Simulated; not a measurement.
# Ag4Sc, a composed functional: a self-consistent calculation at fixed positions

Program: an electronic-structure code (development build), plane waves with its own PAW datasets. The cell is strained, with displaced atoms. It was generated, and needn't be a real material.

## Input

Lengths are in Å, energies in eV and positions fractional. Keys for the starting density, mixing and convergence are left out.

```yaml
crystal:
  lattice:
    - [-0.000854, -7.3e-05, 3.934851]
    - [3.179211, -3.184121, 1.966794]
    - [3.172628, 3.176684, -1.968174]
  atoms:
    - { symbol: Ag, position: [0.412965, 0.809073, 0.63403] }
    - { symbol: Ag, position: [0.178629, 0.427932, 0.793919] }
    - { symbol: Ag, position: [0.593302, 0.203075, 0.370933] }
    - { symbol: Ag, position: [0.790394, 0.62642, 0.182358] }
    - { symbol: Sc, position: [0.035462, 0.011874, 0.006258] }
kpoints:
  mp_grid: { grid: [5, 4, 4], shift: [0.0, 0.0, 0.0] }
magnetization:
  spin_polarized: false
scf:
  occupations: { method: fermi_dirac }
  lower_state_search: "off"
hamiltonian:
  pseudopotentials: { kind: paw }
  xc: { exchange: { rpbe: 0.26, pbe: 0.74 }, correlation: lda }
basis:
  ecutwfc: 420
```

## Result

- Free energy: -32741.2786 eV per cell, -6548.2557 eV per atom (its zero depends on the PAW datasets)
- Energy extrapolated to zero smearing: -32741.2505 eV per cell
- Valence electrons: 87
- k-points at the start of the run: 42
- Spin: not polarised

Electrons near each atom are the smooth valence density's integral over a sphere (radii in Å: Ag 1.40, Sc 1.40). The spheres may overlap, only waves up to 11 Å⁻¹ are summed, and the values aren't ionic charges.

| Atom | Electrons |
|---|---|
| Ag 1 | 18.37 |
| Ag 2 | 18.35 |
| Ag 3 | 18.32 |
| Ag 4 | 18.39 |
| Sc 5 | 9.82 |

Long-wave Fourier components of the smooth valence density, as its integral over the cell times exp(-iG·r), in electrons:

| h k l | d, Å | Re | Im |
|---|---|---|---|
| 0 1 0 | 4.500 | -6.51 | 3.31 |
| 0 0 1 | 4.489 | -2.16 | 0.81 |
| 1 1 -1 | 3.346 | -10.5 | -1.73 |
| 1 0 0 | 3.346 | -6.93 | -0.18 |
| 1 0 -1 | 3.346 | -9.22 | -1.77 |
| 1 1 0 | 3.344 | -9.61 | -0.73 |
| 0 1 -1 | 3.180 | -2.02 | 4.80 |
| 0 1 1 | 3.176 | -10.5 | -0.14 |
| 1 -1 0 | 2.307 | -5.54 | 0.41 |
| 1 2 -1 | 2.306 | -3.19 | -2.74 |
| 1 -1 -1 | 2.305 | 43.9 | 3.97 |
| 1 2 0 | 2.305 | 43.5 | -8.48 |
| 1 1 -2 | 2.304 | 42.9 | -5.92 |
| 1 0 1 | 2.303 | 43.5 | 1.46 |

This state isn't known to be the ground state.
